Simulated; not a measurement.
# SC4NH7, r2SCAN: a self-consistent calculation at fixed positions

Program: an electronic-structure code (development build), plane waves with its own PAW datasets. The system is an isolated atom, molecule or cluster in a periodic box.

## Input

Lengths are in Å, energies in eV and positions fractional. Keys for the starting density, mixing and convergence are left out.

```yaml
crystal:
  lattice:
    - [14.804773, 0.0, 0.0]
    - [0.0, 17.034165, 0.0]
    - [0.0, 0.0, 15.636941]
  atoms:
    - { symbol: S, position: [0.554068373, 0.430772038, 0.633377631] }
    - { symbol: C, position: [0.458428333, 0.38498168, 0.585172193] }
    - { symbol: "N", position: [0.529933507, 0.532966329, 0.598653066] }
    - { symbol: C, position: [0.544331339, 0.530312852, 0.500602147] }
    - { symbol: C, position: [0.495756262, 0.569920439, 0.448460277] }
    - { symbol: C, position: [0.446840266, 0.610516054, 0.392961052] }
    - { symbol: H, position: [0.46172787, 0.403241177, 0.514232171] }
    - { symbol: H, position: [0.464248566, 0.336550247, 0.596416373] }
    - { symbol: H, position: [0.397341367, 0.411106999, 0.608136296] }
    - { symbol: H, position: [0.462051721, 0.54055042, 0.602869682] }
    - { symbol: H, position: [0.612769987, 0.500621823, 0.480015706] }
    - { symbol: H, position: [0.46458265, 0.663449753, 0.377027527] }
    - { symbol: H, position: [0.387230013, 0.577896257, 0.366622369] }
kpoints:
  mp_grid: { grid: [1, 1, 1], shift: [0.0, 0.0, 0.0] }
magnetization:
  spin_polarized: false
scf:
  occupations: { method: fermi_dirac, width: 0.0308 }
  lower_state_search: "off"
hamiltonian:
  pseudopotentials: { kind: paw }
  xc: r2scan
basis:
  ecutwfc: 500
```

## Result

- Free energy: -2404.5303 eV per cell, -184.9639 eV per atom (its zero depends on the PAW datasets)
- Energy extrapolated to zero smearing: -2404.5303 eV per cell
- Valence electrons: 34
- k-points at the start of the run: 1
- Spin: not polarised

Electrons near each atom are the smooth valence density's integral over a sphere (radii in Å: S 1.32, C 1.06, N 1.02, H 0.66). The spheres may overlap, only waves up to 11 Å⁻¹ are summed, and the values aren't ionic charges.

| Atom | Electrons |
|---|---|
| S 1 | 5.62 |
| C 2 | 4.79 |
| N 3 | 5.15 |
| C 4 | 4.57 |
| C 5 | 4.66 |
| C 6 | 4.67 |
| H 7 | 0.80 |
| H 8 | 1.26 |
| H 9 | 0.90 |
| H 10 | 0.97 |
| H 11 | 0.76 |
| H 12 | 1.03 |
| H 13 | 0.82 |

Long-wave Fourier components of the smooth valence density, as its integral over the cell times exp(-iG·r), in electrons:

| h k l | d, Å | Re | Im |
|---|---|---|---|
| 0 1 0 | 17.034 | -29.0 | 0.55 |
| 0 0 1 | 15.637 | -27.6 | 5.91 |
| 1 0 0 | 14.805 | -31.5 | 0.19 |
| 0 1 1 | 11.519 | 29.7 | -6.26 |
| 0 1 -1 | 11.519 | 17.5 | 4.77 |
| 1 1 0 | 11.174 | 27.4 | -1.51 |
| 1 -1 0 | 11.174 | 26.4 | -0.29 |
| 1 0 1 | 10.751 | 23.4 | -5.76 |
| 1 0 -1 | 10.751 | 27.8 | 5.35 |
| 1 1 1 | 9.091 | -25.7 | 5.78 |
| 1 1 -1 | 9.091 | -18.5 | -2.66 |
| 1 -1 1 | 9.091 | -14.3 | 6.18 |
| 1 -1 -1 | 9.091 | -29.3 | -6.16 |
| 0 2 0 | 8.517 | 17.0 | -1.55 |

This state isn't known to be the ground state.
